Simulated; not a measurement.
# Sr2Cl4F8, a composed functional: a self-consistent calculation at fixed positions

Program: an electronic-structure code (development build), plane waves with its own PAW datasets. The cell is a known structure type with other elements put in, at an estimated volume. It was generated, and needn't be a real material.

## Input

Lengths are in Å, energies in eV and positions fractional. Keys for the starting density, mixing and convergence are left out.

```yaml
crystal:
  lattice:
    - [6.125196, 0.0, 0.0]
    - [3.062598, -6.530869, 0.0]
    - [0.0, 0.0, -6.123967]
  atoms:
    - { symbol: Sr, position: [0.25, 0.5, 0.75] }
    - { symbol: Sr, position: [0.75, 0.5, 0.25] }
    - { symbol: Cl, position: [0.5746, 0.8508, 0.75] }
    - { symbol: Cl, position: [0.9254, 0.1492, 0.75] }
    - { symbol: Cl, position: [0.4254, 0.1492, 0.25] }
    - { symbol: Cl, position: [0.0746, 0.8508, 0.25] }
    - { symbol: F, position: [0.489, 0.7106, 0.8995] }
    - { symbol: F, position: [0.011, 0.2894, 0.8995] }
    - { symbol: F, position: [0.6996, 0.2894, 0.6005] }
    - { symbol: F, position: [0.8004, 0.7106, 0.6005] }
    - { symbol: F, position: [0.511, 0.2894, 0.1005] }
    - { symbol: F, position: [0.989, 0.7106, 0.1005] }
    - { symbol: F, position: [0.3004, 0.7106, 0.3995] }
    - { symbol: F, position: [0.1996, 0.2894, 0.3995] }
kpoints:
  mp_grid: { grid: [3, 3, 3], shift: [0.0, 0.0, 0.0] }
magnetization:
  spin_polarized: false
scf:
  occupations: { method: tetrahedron }
  lower_state_search: "off"
hamiltonian:
  pseudopotentials: { kind: paw }
  xc: { exchange: { pbe: 0.65, b88: 0.35 }, correlation: pbe }
basis:
  ecutwfc: 420
```

## Result

- Free energy: -17871.5158 eV per cell, -1276.5368 eV per atom (its zero depends on the PAW datasets)
- Valence electrons: 104
- k-points at the start of the run: 8
- Spin: not polarised

Electrons near each atom are the smooth valence density's integral over a sphere (radii in Å: Sr 1.40, Cl 1.28, F 0.96). The spheres may overlap, only waves up to 11 Å⁻¹ are summed, and the values aren't ionic charges.

| Atom | Electrons |
|---|---|
| Sr 1 | 7.93 |
| Sr 2 | 7.93 |
| Cl 3 | 7.31 |
| Cl 4 | 7.31 |
| Cl 5 | 7.31 |
| Cl 6 | 7.31 |
| F 7 | 6.84 |
| F 8 | 6.84 |
| F 9 | 6.84 |
| F 10 | 6.84 |
| F 11 | 6.84 |
| F 12 | 6.84 |
| F 13 | 6.84 |
| F 14 | 6.84 |

Long-wave Fourier components of the smooth valence density, as its integral over the cell times exp(-iG·r), in electrons:

| h k l | d, Å | Re | Im |
|---|---|---|---|
| 0 1 0 | 6.531 | -14.6 | 0.00 |
| 1 0 1 | 4.111 | -8.79 | 0.00 |
| 1 0 -1 | 4.111 | 8.79 | 0.00 |
| 1 1 1 | 4.111 | 8.79 | 0.00 |
| 1 1 -1 | 4.111 | -8.79 | 0.00 |
| 0 2 0 | 3.265 | -33.7 | 0.00 |
| 1 2 1 | 3.071 | 28.9 | 0.00 |
| 1 2 -1 | 3.071 | -28.9 | 0.00 |
| 1 -1 1 | 3.071 | -28.9 | 0.00 |
| 1 -1 -1 | 3.071 | 28.9 | 0.00 |
| 2 1 0 | 3.063 | 6.65 | 0.00 |
| 0 0 2 | 3.062 | -9.84 | 0.00 |
| 2 0 0 | 2.773 | 2.66 | 0.00 |
| 2 2 0 | 2.773 | 2.66 | 0.00 |

This state isn't known to be the ground state.
